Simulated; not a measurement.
# Nd2O2Cl2, PBE: a self-consistent calculation at fixed positions

Program: an electronic-structure code (development build), plane waves with its own PAW datasets. The cell matches entry 9009173 of the Crystallography Open Database, at 0.999 times its volume per atom.

## Input

Lengths are in Å, energies in eV and positions fractional. Keys for the starting density, mixing and convergence are left out.

```yaml
crystal:
  lattice:
    - [4.01613769, 0.0, 0.0]
    - [0.0, 4.01613769, 0.0]
    - [0.0, 0.0, 6.77885659]
  atoms:
    - { symbol: Nd, position: [0.0, 0.5, 0.18] }
    - { symbol: Nd, position: [0.5, 0.0, 0.82] }
    - { symbol: O, position: [0.0, 0.0, 0.0] }
    - { symbol: O, position: [0.5, 0.5, 0.0] }
    - { symbol: Cl, position: [0.0, 0.5, 0.64] }
    - { symbol: Cl, position: [0.5, 0.0, 0.36] }
kpoints:
  mp_grid: { grid: [5, 5, 3], shift: [0.0, 0.0, 0.0] }
magnetization:
  spin_polarized: true
scf:
  occupations: { method: fermi_dirac, width: 0.0104 }
hamiltonian:
  pseudopotentials: { kind: paw }
  xc: pbe
basis:
  ecutwfc: 420
```

## Result

- Free energy: -17968.6979 eV per cell, -2994.7830 eV per atom (its zero depends on the PAW datasets)
- Energy extrapolated to zero smearing: -17968.6979 eV per cell
- Valence electrons: 54
- k-points at the start of the run: 38 (the crystal's symmetry wasn't imposed)
- Spin: collinear
- Total spin moment of the cell: about 6.0 μB

Electrons near each atom are the smooth valence density's integral over a sphere (radii in Å: Nd 1.40, O 0.95, Cl 1.28). The spheres may overlap, only waves up to 11 Å⁻¹ are summed, and the values aren't ionic charges. The spin moments are the program's own, from other spheres that don't overlap.

| Atom | Electrons | Spin moment, μB |
|---|---|---|
| Nd 1 | 11.54 | 2.90 |
| Nd 2 | 11.54 | 2.90 |
| O 3 | 5.70 | -0.05 |
| O 4 | 5.70 | -0.05 |
| Cl 5 | 6.26 | -0.01 |
| Cl 6 | 6.26 | -0.01 |

Long-wave Fourier components of the smooth valence density, as its integral over the cell times exp(-iG·r), in electrons:

| h k l | d, Å | Re | Im |
|---|---|---|---|
| 0 0 1 | 6.779 | 13.7 | 0.00 |
| 0 1 1 | 3.455 | 0.00 | 7.40 |
| 0 1 -1 | 3.455 | 0.00 | -7.40 |
| 1 0 1 | 3.455 | 0.00 | -7.40 |
| 1 0 -1 | 3.455 | 0.00 | 7.40 |
| 0 0 2 | 3.389 | -1.31 | 0.00 |
| 1 1 0 | 2.840 | -9.99 | 0.00 |
| 1 -1 0 | 2.840 | -9.99 | 0.00 |
| 1 1 1 | 2.619 | 7.25 | 0.00 |
| 1 1 -1 | 2.619 | 7.25 | -0.01 |
| 1 -1 1 | 2.619 | 7.25 | -0.01 |
| 1 -1 -1 | 2.619 | 7.25 | 0.00 |
| 0 1 2 | 2.590 | 0.00 | 13.7 |
| 0 1 -2 | 2.590 | 0.00 | -13.7 |

This state isn't known to be the ground state. An open f shell has many self-consistent states, and a run often ends in a higher one.
